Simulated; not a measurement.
# Ga2LiCo, a composed functional: a self-consistent calculation at fixed positions

Program: an electronic-structure code (development build), plane waves with its own PAW datasets. The cell is a known structure type with other elements put in, then strained and with its atoms displaced. It was generated, and needn't be a real material.

## Input

Lengths are in Å, energies in eV and positions fractional. Keys for the starting density, mixing and convergence are left out.

```yaml
crystal:
  lattice:
    - [-0.020504, 2.943524, 2.985971]
    - [2.898205, 0.104529, 2.860938]
    - [3.007772, 2.928057, -0.005037]
  atoms:
    - { symbol: Ga, position: [0.263014, 0.20447, 0.306518] }
    - { symbol: Ga, position: [0.773626, 0.736575, 0.697018] }
    - { symbol: Li, position: [0.511371, 0.506781, 0.49075] }
    - { symbol: Co, position: [0.000558, 0.997406, 0.96999] }
kpoints:
  mp_grid: { grid: [5, 6, 5], shift: [0.5, 0.5, 0.0] }
magnetization:
  spin_polarized: false
scf:
  occupations: { method: fermi_dirac }
  lower_state_search: "off"
hamiltonian:
  pseudopotentials: { kind: paw }
  xc: { exchange: { slater: 0.25, b88: 0.75 }, correlation: lyp }
basis:
  ecutwfc: 420
```

## Result

- Free energy: -12838.8731 eV per cell, -3209.7183 eV per atom (its zero depends on the PAW datasets)
- Energy extrapolated to zero smearing: -12838.8392 eV per cell
- Valence electrons: 46
- k-points at the start of the run: 75
- Spin: not polarised

Electrons near each atom are the smooth valence density's integral over a sphere (radii in Å: Ga 1.40, Li 1.40, Co 1.39). The spheres may overlap, only waves up to 11 Å⁻¹ are summed, and the values aren't ionic charges.

| Atom | Electrons |
|---|---|
| Ga 1 | 12.38 |
| Ga 2 | 12.36 |
| Li 3 | 3.34 |
| Co 4 | 16.96 |

Long-wave Fourier components of the smooth valence density, as its integral over the cell times exp(-iG·r), in electrons:

| h k l | d, Å | Re | Im |
|---|---|---|---|
| 1 0 0 | 3.436 | 12.1 | 0.04 |
| 0 0 1 | 3.410 | 4.64 | 2.51 |
| 1 1 1 | 3.406 | 15.2 | 3.07 |
| 0 1 0 | 3.245 | 13.1 | 0.65 |
| 0 1 1 | 2.960 | -3.07 | -0.46 |
| 1 1 0 | 2.922 | -3.39 | -1.32 |
| 1 0 1 | 2.881 | -2.77 | 4.42 |
| 1 0 -1 | 2.128 | 24.8 | -3.52 |
| 1 1 2 | 2.098 | 22.9 | 4.36 |
| 2 1 1 | 2.096 | 25.4 | 0.96 |
| 1 2 1 | 2.034 | 24.5 | 5.32 |
| 1 -1 0 | 2.032 | 24.5 | -4.37 |
| 0 1 -1 | 2.009 | 23.1 | 0.65 |
| 0 1 2 | 1.810 | 13.6 | 4.37 |

This state isn't known to be the ground state.
